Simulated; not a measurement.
# Se2Na2Cu2, r2SCAN +U: a self-consistent calculation at fixed positions

Program: an electronic-structure code (development build), plane waves with its own PAW datasets. The cell is strained, with displaced atoms. It was generated, and needn't be a real material.

## Input

Lengths are in Å, energies in eV and positions fractional. Keys for the starting density, mixing and convergence are left out.

```yaml
crystal:
  lattice:
    - [4.251485, 0.075854, -0.084577]
    - [0.075854, 4.254901, 0.037399]
    - [-0.140686, 0.062211, 6.979378]
  atoms:
    - { symbol: Se, position: [0.239176, 0.24827, 0.713815] }
    - { symbol: Se, position: [0.73273, 0.79544, 0.279938] }
    - { symbol: Na, position: [0.267245, 0.209854, 0.151941] }
    - { symbol: Na, position: [0.736101, 0.765613, 0.840093] }
    - { symbol: Cu, position: [0.70932, 0.243215, 0.503137] }
    - { symbol: Cu, position: [0.239687, 0.706895, 0.507613] }
kpoints:
  mp_grid: { grid: [4, 4, 3], shift: [0.5, 0.0, 0.0] }
magnetization:
  spin_polarized: true
scf:
  occupations: { method: gaussian, width: 0.0434 }
hamiltonian:
  pseudopotentials: { kind: paw }
  xc: r2scan
  hubbard:
    projectors: all-electron-ortho-atomic
    sites: [{ species: Cu, l: d, u_eff: 5.67 }]
    double_counting: amf
basis:
  ecutwfc: 500
```

## Result

- Free energy: -27199.8947 eV per cell, -4533.3158 eV per atom (its zero depends on the PAW datasets)
- Energy extrapolated to zero smearing: -27199.8947 eV per cell
- Valence electrons: 88
- k-points at the start of the run: 24
- Spin: collinear, with every site's spin moment under 0.01 μB

Electrons near each atom are the smooth valence density's integral over a sphere (radii in Å: Se 1.40, Na 1.40, Cu 1.40). The spheres may overlap, only waves up to 11 Å⁻¹ are summed, and the values aren't ionic charges.

| Atom | Electrons |
|---|---|
| Se 1 | 15.14 |
| Se 2 | 15.10 |
| Na 3 | 8.27 |
| Na 4 | 8.24 |
| Cu 5 | 18.42 |
| Cu 6 | 18.40 |

Long-wave Fourier components of the smooth valence density, as the integral over the cell of the density times exp(-iG·r), in electrons:

| h k l | d, Å | Re | Im |
|---|---|---|---|
| 0 0 1 | 6.974 | -32.8 | 1.30 |
| 0 1 0 | 4.252 | 2.73 | -0.91 |
| 1 0 0 | 4.247 | -5.13 | -0.51 |
| 1 0 -1 | 3.694 | -10.4 | -1.56 |
| 0 1 1 | 3.661 | 15.7 | -3.39 |
| 0 1 -1 | 3.601 | -7.04 | 5.25 |
| 1 0 1 | 3.564 | 14.5 | 2.81 |
| 0 0 2 | 3.487 | 3.61 | -3.24 |
| 1 1 0 | 3.061 | -7.27 | 9.42 |
| 1 -1 0 | 2.952 | 5.03 | 3.58 |
| 1 1 -1 | 2.819 | -31.4 | -10.1 |
| 1 1 1 | 2.787 | -28.3 | -8.83 |
| 1 -1 -1 | 2.760 | 29.9 | -1.62 |
| 1 0 -2 | 2.750 | 19.0 | -0.75 |

This state isn't known to be the ground state.
